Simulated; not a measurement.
# La3Mg3Tl3, PBE0: a self-consistent calculation at fixed positions

Program: an electronic-structure code (development build), plane waves with its own PAW datasets. The cell is strained, with displaced atoms. It was generated, and needn't be a real material.

## Input

Lengths are in Å, energies in eV and positions fractional. Keys for the starting density, mixing and convergence are left out.

```yaml
crystal:
  lattice:
    - [7.706023, 0.037507, -0.08532]
    - [-3.820529, 6.61942, 0.053735]
    - [-0.052181, 0.007822, 4.771686]
  atoms:
    - { symbol: La, position: [0.472253, 0.016142, 0.00218] }
    - { symbol: La, position: [0.545662, 0.546213, 0.013421] }
    - { symbol: La, position: [0.980965, 0.405549, 0.986573] }
    - { symbol: Mg, position: [0.715141, 0.967496, 0.535545] }
    - { symbol: Mg, position: [0.235449, 0.255728, 0.496918] }
    - { symbol: Mg, position: [0.005004, 0.787793, 0.514244] }
    - { symbol: Tl, position: [0.025601, 0.979488, 0.970299] }
    - { symbol: Tl, position: [0.69629, 0.347107, 0.494606] }
    - { symbol: Tl, position: [0.332111, 0.687277, 0.519088] }
kpoints:
  mp_grid: { grid: [2, 2, 2], shift: [0, 0, 0] }
magnetization:
  spin_polarized: false
scf:
  occupations: { method: fermi_dirac }
hamiltonian:
  pseudopotentials: { kind: paw }
  xc: pbe0
basis:
  ecutwfc: 420
```

## Result

The hybrid ran on the mesh above. Its free energy and density were then corrected to a 3×3×4 mesh, by adding the change that a PBE run showed between the two meshes.

- Free energy: -58869.7518 eV per cell, -6541.0835 eV per atom (its zero depends on the PAW datasets)
- Valence electrons: 102
- k-points at the start of the run: 8
- Spin: not polarised

Electrons near each atom are the smooth valence density's integral over a sphere (radii in Å: La 1.40, Mg 1.40, Tl 1.40). The spheres may overlap, only waves up to 11 Å⁻¹ are summed, and the values aren't ionic charges.

| Atom | Electrons |
|---|---|
| La 1 | 8.20 |
| La 2 | 8.14 |
| La 3 | 8.16 |
| Mg 4 | 9.02 |
| Mg 5 | 8.90 |
| Mg 6 | 8.99 |
| Tl 7 | 11.46 |
| Tl 8 | 11.55 |
| Tl 9 | 11.54 |

Long-wave Fourier components of the smooth valence density, as its integral over the cell times exp(-iG·r), in electrons:

| h k l | d, Å | Re | Im |
|---|---|---|---|
| 1 0 0 | 6.692 | 1.47 | 0.55 |
| 0 1 0 | 6.638 | 4.20 | 1.01 |
| 1 -1 0 | 6.635 | 0.60 | -0.54 |
| 0 0 1 | 4.771 | -14.2 | 5.09 |
| 1 0 -1 | 3.917 | 3.81 | -2.71 |
| 1 -1 -1 | 3.912 | 6.54 | -2.39 |
| 0 1 1 | 3.880 | 1.15 | 0.07 |
| 0 1 -1 | 3.868 | 5.60 | -6.42 |
| 1 1 0 | 3.854 | 11.8 | 3.41 |
| 1 0 1 | 3.853 | 3.10 | 2.31 |
| 2 -1 0 | 3.852 | 14.9 | -16.2 |
| 1 -1 1 | 3.836 | 2.65 | -1.95 |
| 1 -2 0 | 3.821 | 10.5 | 2.17 |
| 2 0 0 | 3.346 | 3.45 | -5.45 |

This state isn't known to be the ground state.
